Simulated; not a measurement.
# NaSn2As2, RPBE: a self-consistent calculation at fixed positions

Program: an electronic-structure code (development build), plane waves with its own PAW datasets. The cell is a known structure type with other elements put in, at an estimated volume, with no exact symmetry. It was generated, and needn't be a real material.

## Input

Lengths are in Å, energies in eV and positions fractional. Keys for the starting density, mixing and convergence are left out.

```yaml
crystal:
  lattice:
    - [4.02574176, 0.16946443, -0.08827715]
    - [-1.86610994, 3.48264347, 0.04268359]
    - [-2.16654513, 1.10053177, 9.01291145]
  atoms:
    - { symbol: Na, position: [0.960267, 0.965169, 0.969186] }
    - { symbol: Sn, position: [0.254901, 0.803199, 0.600577] }
    - { symbol: Sn, position: [0.841628, 0.273268, 0.376571] }
    - { symbol: As, position: [0.368447, 0.668724, 0.22199] }
    - { symbol: As, position: [0.623473, 0.388931, 0.773828] }
kpoints:
  mp_grid: { grid: [5, 5, 2], shift: [0.5, 0.5, 0.5] }
magnetization:
  spin_polarized: false
scf:
  occupations: { method: fermi_dirac }
  lower_state_search: "off"
hamiltonian:
  pseudopotentials: { kind: paw }
  xc: rpbe
basis:
  ecutwfc: 420
```

## Result

- Free energy: -23279.2592 eV per cell, -4655.8518 eV per atom (its zero depends on the PAW datasets)
- Energy extrapolated to zero smearing: -23279.2328 eV per cell
- Valence electrons: 67
- k-points at the start of the run: 25
- Spin: not polarised

Electrons near each atom are the smooth valence density's integral over a sphere (radii in Å: Na 1.40, Sn 1.40, As 1.40). The spheres may overlap, only waves up to 11 Å⁻¹ are summed, and the values aren't ionic charges.

| Atom | Electrons |
|---|---|
| Na 1 | 8.29 |
| Sn 2 | 12.19 |
| Sn 3 | 12.25 |
| As 4 | 14.01 |
| As 5 | 14.01 |

Long-wave Fourier components of the smooth valence density, as the integral over the cell of the density times exp(-iG·r), in electrons:

| h k l | d, Å | Re | Im |
|---|---|---|---|
| 0 0 1 | 8.963 | -6.73 | 0.30 |
| 0 0 2 | 4.481 | -13.0 | 2.76 |
| 1 0 0 | 3.575 | -3.93 | -0.14 |
| 1 0 -1 | 3.536 | 6.06 | 6.10 |
| 0 1 0 | 3.526 | -5.40 | 3.66 |
| 0 1 1 | 3.441 | 7.83 | 2.58 |
| 1 -1 -1 | 3.367 | -5.87 | -6.43 |
| 1 -1 0 | 3.246 | -11.6 | 0.72 |
| 0 1 -1 | 3.142 | -1.66 | 0.68 |
| 1 0 1 | 3.140 | -4.13 | 0.64 |
| 1 -1 -2 | 3.065 | 5.21 | -3.80 |
| 1 0 -2 | 3.063 | 39.6 | -8.03 |
| 0 0 3 | 2.988 | 4.19 | 5.01 |
| 0 1 2 | 2.970 | 38.2 | -0.40 |

This state isn't known to be the ground state.
